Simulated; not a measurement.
# PC5OH7, r2SCAN: a self-consistent calculation at fixed positions

Program: an electronic-structure code (development build), plane waves with its own PAW datasets. The system is an isolated atom, molecule or cluster in a periodic box.

## Input

Lengths are in Å, energies in eV and positions fractional. Keys for the starting density, mixing and convergence are left out.

```yaml
crystal:
  lattice:
    - [15.685628, 0.0, 0.0]
    - [0.0, 13.1595, 0.0]
    - [0.0, 0.0, 14.719032]
  atoms:
    - { symbol: P, position: [0.541574022, 0.57351154, 0.607500695] }
    - { symbol: C, position: [0.513842008, 0.439993311, 0.581676171] }
    - { symbol: C, position: [0.449519165, 0.437984193, 0.50614297] }
    - { symbol: C, position: [0.367844272, 0.465097149, 0.522715561] }
    - { symbol: O, position: [0.586276461, 0.384936583, 0.562173846] }
    - { symbol: C, position: [0.625018766, 0.417868999, 0.479675682] }
    - { symbol: C, position: [0.654625413, 0.446361183, 0.408108662] }
    - { symbol: H, position: [0.470073992, 0.600881718, 0.655848756] }
    - { symbol: H, position: [0.517203619, 0.615063417, 0.524691474] }
    - { symbol: H, position: [0.485121529, 0.409707536, 0.643955197] }
    - { symbol: H, position: [0.468586017, 0.414819717, 0.437035777] }
    - { symbol: H, position: [0.322943597, 0.465723501, 0.470233414] }
    - { symbol: H, position: [0.352058019, 0.489810254, 0.591030356] }
    - { symbol: H, position: [0.677056403, 0.472869955, 0.344151244] }
kpoints:
  mp_grid: { grid: [1, 1, 1], shift: [0.0, 0.0, 0.0] }
magnetization:
  spin_polarized: false
scf:
  occupations: { method: fixed }
  lower_state_search: "off"
hamiltonian:
  pseudopotentials: { kind: paw }
  xc: r2scan
basis:
  ecutwfc: 500
```

## Result

- Free energy: -2692.3081 eV per cell, -192.3077 eV per atom (its zero depends on the PAW datasets)
- Valence electrons: 38
- k-points at the start of the run: 1
- Spin: not polarised

Electrons near each atom are the smooth valence density's integral over a sphere (radii in Å: P 1.39, C 1.06, O 0.95, H 0.66). The spheres may overlap, only waves up to 11 Å⁻¹ are summed, and the values aren't ionic charges.

| Atom | Electrons |
|---|---|
| P 1 | 5.22 |
| C 2 | 4.85 |
| C 3 | 4.60 |
| C 4 | 4.60 |
| O 5 | 5.97 |
| C 6 | 4.60 |
| C 7 | 4.51 |
| H 8 | 0.78 |
| H 9 | 0.77 |
| H 10 | 0.88 |
| H 11 | 0.85 |
| H 12 | 0.93 |
| H 13 | 0.88 |
| H 14 | 0.85 |

Long-wave Fourier components of the smooth valence density, as its integral over the cell times exp(-iG·r), in electrons:

| h k l | d, Å | Re | Im |
|---|---|---|---|
| 1 0 0 | 15.686 | -30.3 | 5.49 |
| 0 0 1 | 14.719 | -33.0 | 6.18 |
| 0 1 0 | 13.159 | -32.7 | -8.99 |
| 1 0 1 | 10.733 | 27.6 | -10.9 |
| 1 0 -1 | 10.733 | 24.7 | 2.53 |
| 1 1 0 | 10.082 | 28.5 | 2.62 |
| 1 -1 0 | 10.082 | 23.1 | -10.8 |
| 0 1 1 | 9.810 | 28.0 | 3.67 |
| 0 1 -1 | 9.810 | 28.8 | 13.4 |
| 1 1 1 | 8.318 | -26.2 | 1.53 |
| 1 1 -1 | 8.318 | -23.2 | -8.57 |
| 1 -1 1 | 8.318 | -21.7 | 15.3 |
| 1 -1 -1 | 8.318 | -18.3 | 3.54 |
| 2 0 0 | 7.843 | 13.3 | -7.58 |

This state isn't known to be the ground state.
